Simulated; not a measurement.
# Fe2, PBE: a self-consistent calculation at fixed positions

Program: an electronic-structure code (development build), plane waves with its own PAW datasets. The cell is a known structure type with other elements put in, at an estimated volume. It was generated, and needn't be a real material.

## Input

Lengths are in Å, energies in eV and positions fractional. Keys for the starting density, mixing and convergence are left out.

```yaml
crystal:
  lattice:
    - [2.53664912, 0.00752389, -0.07416291]
    - [-0.07371603, 2.40483685, 0.0836616]
    - [-0.01794383, -0.21941301, 3.50801054]
  atoms:
    - { symbol: Fe, position: [0.976817095, 0.981002418, 0.997143223], spin: 2.85, spin_axis: [0.0, 0.0, 1.0] }
    - { symbol: Fe, position: [0.500984579, 0.511370726, 0.505280914], spin: 2.85, spin_axis: [0.86603, 0.0, -0.5] }
kpoints:
  mp_grid: { grid: [7, 7, 5], shift: [0.5, 0.5, 0.5] }
magnetization:
  noncollinear: true
  spin_orbit: false
scf:
  occupations: { method: fermi_dirac, width: 0.0278 }
hamiltonian:
  pseudopotentials: { kind: paw }
  xc: pbe
basis:
  ecutwfc: 420
```

## Result

The moments were held by a constraint that the input above leaves out: spin_locking {"lock_directions": true}.

- Free energy: -8960.6680 eV per cell, -4480.3340 eV per atom (its zero depends on the PAW datasets)
- Energy extrapolated to zero smearing: -8960.6638 eV per cell
- Valence electrons: 32
- k-points at the start of the run: 123
- Spin: spinor wavefunctions
- Total spin moment of the cell: about (1.2, 0.0, 0.7) μB

Electrons near each atom are the smooth valence density's integral over a sphere (radii in Å: Fe 1.40). The spheres may overlap, only waves up to 11 Å⁻¹ are summed, and the values aren't ionic charges. The spin moments are the program's own, under a smooth weight round each atom that overlaps its neighbours', so an atom can show some of a neighbour's spin and they needn't add up to the total.

| Atom | Electrons | Spin moment (x, y, z), μB |
|---|---|---|
| Fe 1 | 16.27 | 0.01, 0.00, 1.37 |
| Fe 2 | 16.27 | 1.19, 0.00, -0.67 |

Long-wave Fourier components of the smooth valence density, as its integral over the cell times exp(-iG·r), in electrons:

| h k l | d, Å | Re | Im |
|---|---|---|---|
| 0 0 1 | 3.511 | 0.00 | 0.64 |
| 1 0 0 | 2.535 | -0.11 | 1.56 |
| 0 1 0 | 2.405 | -0.05 | 1.88 |
| 1 0 -1 | 2.091 | 17.3 | 1.34 |
| 1 0 1 | 2.022 | 16.7 | 1.04 |
| 0 1 -1 | 2.011 | 16.7 | 0.53 |
| 0 1 1 | 1.959 | 16.2 | 0.26 |
| 1 -1 0 | 1.771 | 14.6 | 0.67 |
| 0 0 2 | 1.756 | 14.5 | -0.22 |
| 1 1 0 | 1.720 | 13.9 | 1.30 |
| 1 -1 -1 | 1.584 | 0.03 | -0.57 |
| 1 -1 1 | 1.579 | 0.00 | 0.08 |
| 1 1 -1 | 1.572 | -0.19 | 1.82 |
| 1 1 1 | 1.518 | -0.20 | 2.33 |
